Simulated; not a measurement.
# S2LiCr, HSE06: a self-consistent calculation at fixed positions

Program: an electronic-structure code (development build), plane waves with its own PAW datasets. The cell is a known structure type with other elements put in, at an estimated volume. It was generated, and needn't be a real material.

## Input

Lengths are in Å, energies in eV and positions fractional. Keys for the starting density, mixing and convergence are left out.

```yaml
crystal:
  lattice:
    - [3.395141, 0.0, 0.0]
    - [-1.69757, 2.940282, 0.0]
    - [0.0, 0.0, 6.165048]
  atoms:
    - { symbol: S, position: [0.3333, 0.6667, 0.235], spin: 0.0 }
    - { symbol: S, position: [0.6667, 0.3333, 0.765], spin: 0.0 }
    - { symbol: Li, position: [0.0, 0.0, 0.5], spin: 0.0 }
    - { symbol: Cr, position: [0.0, 0.0, 0.0], spin: 3.0 }
kpoints:
  mp_grid: { grid: [4, 4, 2], shift: [0, 0, 0] }
magnetization:
  spin_polarized: true
scf:
  occupations: { method: gaussian, width: 0.0361 }
hamiltonian:
  pseudopotentials: { kind: paw }
  xc: hse06
basis:
  ecutwfc: 420
```

## Result

The hybrid ran on the mesh above. Its free energy and density were then corrected to a 6×6×3 mesh, by adding the change that a PBE run showed between the two meshes.

- Free energy: -5391.4411 eV per cell, -1347.8603 eV per atom (its zero depends on the PAW datasets)
- Valence electrons: 29
- k-points at the start of the run: 14
- Spin: collinear
- Total spin moment of the cell: about 3.0 μB

Electrons near each atom are the smooth valence density's integral over a sphere (radii in Å: S 1.32, Li 1.40, Cr 1.40). The spheres may overlap, only waves up to 11 Å⁻¹ are summed, and the values aren't ionic charges. The spin moments are the program's own, from other spheres that don't overlap.

| Atom | Electrons | Spin moment, μB |
|---|---|---|
| S 1 | 5.48 | -0.07 |
| S 2 | 5.48 | -0.07 |
| Li 3 | 2.83 | 0.00 |
| Cr 4 | 13.30 | 2.86 |

Long-wave Fourier components of the smooth valence density, as its integral over the cell times exp(-iG·r), in electrons:

| h k l | d, Å | Re | Im |
|---|---|---|---|
| 0 0 1 | 6.165 | 10.8 | 0.00 |
| 0 0 2 | 3.083 | 5.83 | 0.00 |
| 0 1 0 | 2.940 | 8.45 | 0.00 |
| 1 0 0 | 2.940 | 8.45 | 0.00 |
| 1 -1 0 | 2.940 | 8.45 | 0.00 |
| 0 1 1 | 2.654 | 10.2 | 0.00 |
| 0 1 -1 | 2.654 | 3.01 | 0.00 |
| 1 0 1 | 2.654 | 3.01 | 0.00 |
| 1 0 -1 | 2.654 | 10.2 | 0.00 |
| 1 -1 1 | 2.654 | 10.2 | 0.00 |
| 1 -1 -1 | 2.654 | 3.01 | 0.00 |
| 0 1 2 | 2.128 | 9.93 | 0.00 |
| 0 1 -2 | 2.128 | 9.23 | 0.00 |
| 1 0 2 | 2.128 | 9.23 | 0.00 |

This state isn't known to be the ground state. A hybrid can settle in a wrong state on a partly filled d or f shell, so these values are doubtful.
